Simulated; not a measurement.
# Ce2As2, r2SCAN: a self-consistent calculation at fixed positions

Program: an electronic-structure code (development build), plane waves with its own PAW datasets. The cell matches entry 9008610 of the Crystallography Open Database, at 1.024 times its volume per atom.

## Input

Lengths are in Å, energies in eV and positions fractional. Keys for the starting density, mixing and convergence are left out.

```yaml
crystal:
  lattice:
    - [3.05366207, 3.05366207, 6.10732415]
    - [6.10732415, 3.05366207, 3.05366207]
    - [3.05366207, 6.10732415, 3.05366207]
  atoms:
    - { symbol: Ce, position: [0.0, 0.0, 0.0], spin: 1.0 }
    - { symbol: Ce, position: [0.5, 0.5, 0.5], spin: 1.0 }
    - { symbol: As, position: [0.25, 0.25, 0.25], spin: 0.0 }
    - { symbol: As, position: [0.75, 0.75, 0.75], spin: 0.0 }
kpoints:
  mp_grid: { grid: [5, 5, 5], shift: [0.5, 0.5, 0.5] }
magnetization:
  spin_polarized: true
scf:
  occupations: { method: fermi_dirac }
hamiltonian:
  pseudopotentials: { kind: paw }
  xc: r2scan
basis:
  ecutwfc: 500
```

## Result

- Free energy: -22915.6193 eV per cell, -5728.9048 eV per atom (its zero depends on the PAW datasets)
- Energy extrapolated to zero smearing: -22915.5784 eV per cell
- Valence electrons: 54
- k-points at the start of the run: 63 (the crystal's symmetry wasn't imposed)
- Spin: collinear
- Total spin moment of the cell: about 0.0 μB

Electrons near each atom are the smooth valence density's integral over a sphere (radii in Å: Ce 1.40, As 1.40). The spheres may overlap, only waves up to 11 Å⁻¹ are summed, and the values aren't ionic charges. The spin moments are the program's own, from other spheres that don't overlap.

| Atom | Electrons | Spin moment, μB |
|---|---|---|
| Ce 1 | 9.25 | 0.94 |
| Ce 2 | 9.25 | -0.94 |
| As 3 | 14.22 | 0.00 |
| As 4 | 14.22 | 0.00 |

Long-wave Fourier components of the smooth valence density, as its integral over the cell times exp(-iG·r), in electrons:

| h k l | d, Å | Re | Im |
|---|---|---|---|
| 0 1 1 | 3.526 | -10.9 | 0.00 |
| 1 0 1 | 3.526 | -10.9 | 0.00 |
| 1 1 0 | 3.526 | -10.9 | 0.00 |
| 2 2 2 | 3.526 | -10.9 | 0.00 |
| 1 1 2 | 3.054 | 29.9 | 0.00 |
| 2 1 1 | 3.054 | 29.9 | 0.00 |
| 1 2 1 | 3.054 | 29.9 | 0.00 |
| 1 0 -1 | 2.159 | 19.5 | 0.00 |
| 1 -1 0 | 2.159 | 19.5 | 0.00 |
| 0 1 -1 | 2.159 | 19.5 | 0.00 |
| 3 2 3 | 2.159 | 19.5 | 0.00 |
| 3 3 2 | 2.159 | 19.5 | 0.00 |
| 2 3 3 | 2.159 | 19.5 | 0.00 |
| 2 0 0 | 1.841 | -10.9 | 0.00 |

This state isn't known to be the ground state. An open f shell has many self-consistent states, and a run often ends in a higher one.
